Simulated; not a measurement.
# HfBr, PBE: a self-consistent calculation at fixed positions

Program: an electronic-structure code (development build), plane waves with its own PAW datasets. The cell is a known structure type with other elements put in, then strained and with its atoms displaced. It was generated, and needn't be a real material.

## Input

Lengths are in Å, energies in eV and positions fractional. Keys for the starting density, mixing and convergence are left out.

```yaml
crystal:
  lattice:
    - [-0.044792, 2.99174, 2.985931]
    - [2.960621, -0.044551, 2.98569]
    - [2.936835, 2.967714, -0.020766]
  atoms:
    - { symbol: Hf, position: [0.935958, 0.988741, 0.043446] }
    - { symbol: Br, position: [0.44382, 0.434993, 0.452576] }
kpoints:
  mp_grid: { grid: [5, 5, 5], shift: [0.0, 0.0, 0.5] }
magnetization:
  spin_polarized: false
scf:
  occupations: { method: fermi_dirac }
  lower_state_search: "off"
hamiltonian:
  pseudopotentials: { kind: paw }
  xc: pbe
basis:
  ecutwfc: 420
```

## Result

- Free energy: -18503.1694 eV per cell, -9251.5847 eV per atom (its zero depends on the PAW datasets)
- Energy extrapolated to zero smearing: -18503.1289 eV per cell
- Valence electrons: 33
- k-points at the start of the run: 63
- Spin: not polarised

Electrons near each atom are the smooth valence density's integral over a sphere (radii in Å: Hf 1.40, Br 1.40). The spheres may overlap, only waves up to 11 Å⁻¹ are summed, and the values aren't ionic charges.

| Atom | Electrons |
|---|---|
| Hf 1 | 23.80 |
| Br 2 | 6.19 |

Long-wave Fourier components of the smooth valence density, as its integral over the cell times exp(-iG·r), in electrons:

| h k l | d, Å | Re | Im |
|---|---|---|---|
| 1 0 0 | 3.479 | 14.1 | 6.20 |
| 0 1 0 | 3.478 | 15.6 | -0.10 |
| 0 0 1 | 3.441 | 14.8 | -6.14 |
| 1 1 1 | 3.410 | 16.6 | 0.64 |
| 1 0 1 | 3.001 | 19.3 | 3.89 |
| 1 1 0 | 2.996 | 17.4 | 9.78 |
| 0 1 1 | 2.970 | 18.8 | -1.73 |
| 1 -1 0 | 2.136 | 13.5 | 4.20 |
| 0 1 -1 | 2.128 | 13.4 | 4.53 |
| 1 0 -1 | 2.117 | 11.2 | 8.17 |
| 2 1 1 | 2.113 | 10.9 | 8.38 |
| 1 2 1 | 2.102 | 12.5 | 4.43 |
| 1 1 2 | 2.087 | 12.9 | -0.01 |
| 1 -1 1 | 1.822 | 10.4 | 0.66 |

This state isn't known to be the ground state.
